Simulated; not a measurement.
# Cl12Ir4, PBE: a self-consistent calculation at fixed positions

Program: an electronic-structure code (development build), plane waves with its own PAW datasets. The cell matches entry 1534192 of the Crystallography Open Database, at 0.972 times its volume per atom.

## Input

Lengths are in Å, energies in eV and positions fractional. Keys for the starting density, mixing and convergence are left out.

```yaml
crystal:
  lattice:
    - [-3.441871, 4.858238, 0.0]
    - [3.441871, 0.0, 10.310757]
    - [3.441871, 4.858238, 0.0]
  atoms:
    - { symbol: Cl, position: [0.2784, 0.0746, 0.4476] }
    - { symbol: Cl, position: [0.7962, 0.0746, 0.9778] }
    - { symbol: Cl, position: [0.9778, 0.4254, 0.7962] }
    - { symbol: Cl, position: [0.4476, 0.4254, 0.2784] }
    - { symbol: Cl, position: [0.7216, 0.9254, 0.5524] }
    - { symbol: Cl, position: [0.2038, 0.9254, 0.0222] }
    - { symbol: Cl, position: [0.0222, 0.5746, 0.2038] }
    - { symbol: Cl, position: [0.5524, 0.5746, 0.7216] }
    - { symbol: Ir, position: [0.04164, 0.08328, 0.20836] }
    - { symbol: Ir, position: [0.20836, 0.41672, 0.04164] }
    - { symbol: Ir, position: [0.95836, 0.91672, 0.79164] }
    - { symbol: Ir, position: [0.79164, 0.58328, 0.95836] }
    - { symbol: Cl, position: [0.3445, 0.25, 0.9055] }
    - { symbol: Cl, position: [0.9055, 0.25, 0.3445] }
    - { symbol: Cl, position: [0.6555, 0.75, 0.0945] }
    - { symbol: Cl, position: [0.0945, 0.75, 0.6555] }
kpoints:
  mp_grid: { grid: [4, 2, 4], shift: [0.5, 0.5, 0.5] }
magnetization:
  spin_polarized: false
scf:
  occupations: { method: fermi_dirac }
  lower_state_search: "off"
hamiltonian:
  pseudopotentials: { kind: paw }
  xc: pbe
basis:
  ecutwfc: 420
```

## Result

- Free energy: -60702.3522 eV per cell, -3793.8970 eV per atom (its zero depends on the PAW datasets)
- Energy extrapolated to zero smearing: -60702.3521 eV per cell
- Valence electrons: 152
- k-points at the start of the run: 10
- Spin: not polarised

Electrons near each atom are the smooth valence density's integral over a sphere (radii in Å: Cl 1.28, Ir 1.40). The spheres may overlap, only waves up to 11 Å⁻¹ are summed, and the values aren't ionic charges.

| Atom | Electrons |
|---|---|
| Cl 1 | 6.31 |
| Cl 2 | 6.31 |
| Cl 3 | 6.31 |
| Cl 4 | 6.31 |
| Cl 5 | 6.31 |
| Cl 6 | 6.31 |
| Cl 7 | 6.31 |
| Cl 8 | 6.31 |
| Ir 9 | 16.24 |
| Ir 10 | 16.24 |
| Ir 11 | 16.24 |
| Ir 12 | 16.24 |
| Cl 13 | 6.38 |
| Cl 14 | 6.38 |
| Cl 15 | 6.38 |
| Cl 16 | 6.38 |

Long-wave Fourier components of the smooth valence density, as its integral over the cell times exp(-iG·r), in electrons:

| h k l | d, Å | Re | Im |
|---|---|---|---|
| 1 0 0 | 5.420 | 39.3 | 0.00 |
| 1 -1 0 | 5.420 | 39.3 | 0.00 |
| 0 0 1 | 5.420 | 39.3 | 0.00 |
| 0 1 1 | 5.420 | -39.3 | 0.00 |
| 0 2 0 | 5.155 | 31.7 | 0.00 |
| 1 1 1 | 4.395 | -27.8 | 0.00 |
| 1 -1 1 | 4.395 | 27.8 | 0.00 |
| 0 1 -1 | 4.349 | 2.99 | 0.00 |
| 0 2 1 | 4.349 | -2.99 | 0.00 |
| 1 1 0 | 4.349 | -2.99 | 0.00 |
| 1 -2 0 | 4.349 | -2.99 | 0.00 |
| 0 3 1 | 3.324 | -25.9 | 0.00 |
| 1 2 0 | 3.324 | 25.9 | 0.00 |
| 1 -3 0 | 3.324 | 25.9 | 0.00 |

This state isn't known to be the ground state.
